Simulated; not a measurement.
# EuWO2, r2SCANh: a self-consistent calculation at fixed positions

Program: an electronic-structure code (development build), plane waves with its own PAW datasets. The cell is a known structure type with other elements put in, at an estimated volume. It was generated, and needn't be a real material.

## Input

Lengths are in Å, energies in eV and positions fractional. Keys for the starting density, mixing and convergence are left out.

```yaml
crystal:
  lattice:
    - [3.218405, 0.0, 0.0]
    - [-1.609203, 2.787227, 0.0]
    - [-1.609203, 0.929076, 5.865571]
  atoms:
    - { symbol: Eu, position: [0.5, 0.5, 0.5], spin: -7.0 }
    - { symbol: W, position: [0.0, 0.0, 0.0], spin: 1.0 }
    - { symbol: O, position: [0.22, 0.78, 0.66], spin: 0.0 }
    - { symbol: O, position: [0.78, 0.22, 0.34], spin: 0.0 }
kpoints:
  mp_grid: { grid: [4, 4, 2], shift: [0, 0, 0] }
magnetization:
  spin_polarized: true
scf:
  occupations: { method: fermi_dirac }
hamiltonian:
  pseudopotentials: { kind: paw }
  xc: r2scanh
basis:
  ecutwfc: 500
```

## Result

The hybrid ran on the mesh above. Its free energy and density were then corrected to a 6×6×3 mesh, by adding the change that an r2SCAN run showed between the two meshes.

- Free energy: -20307.6215 eV per cell, -5076.9054 eV per atom (its zero depends on the PAW datasets)
- Valence electrons: 43
- k-points at the start of the run: 14
- Spin: collinear
- Total spin moment of the cell: about -4.7 μB

Electrons near each atom are the smooth valence density's integral over a sphere (radii in Å: Eu 1.40, W 1.40, O 0.95). The spheres may overlap, only waves up to 11 Å⁻¹ are summed, and the values aren't ionic charges. The spin moments are the program's own, from other spheres that don't overlap.

| Atom | Electrons | Spin moment, μB |
|---|---|---|
| Eu 1 | 15.73 | -5.74 |
| W 2 | 11.87 | 0.95 |
| O 3 | 5.87 | 0.10 |
| O 4 | 5.87 | 0.10 |

Long-wave Fourier components of the smooth valence density, as its integral over the cell times exp(-iG·r), in electrons:

| h k l | d, Å | Re | Im |
|---|---|---|---|
| 0 0 1 | 5.866 | -8.67 | 0.00 |
| 0 0 2 | 2.933 | 13.0 | 0.00 |
| 1 0 0 | 2.753 | -0.88 | 0.00 |
| 1 -1 -1 | 2.753 | -0.88 | 0.00 |
| 0 1 0 | 2.753 | -0.88 | 0.00 |
| 0 1 1 | 2.657 | 7.06 | 0.00 |
| 1 0 -1 | 2.657 | 7.06 | 0.00 |
| 1 -1 0 | 2.657 | 7.06 | 0.00 |
| 1 0 1 | 2.354 | 18.0 | 0.00 |
| 0 1 -1 | 2.354 | 18.0 | 0.00 |
| 1 -1 -2 | 2.354 | 18.0 | 0.00 |
| 1 -1 1 | 2.185 | 3.60 | 0.00 |
| 0 1 2 | 2.185 | 3.60 | 0.00 |
| 1 0 -2 | 2.185 | 3.60 | 0.00 |

This state isn't known to be the ground state.
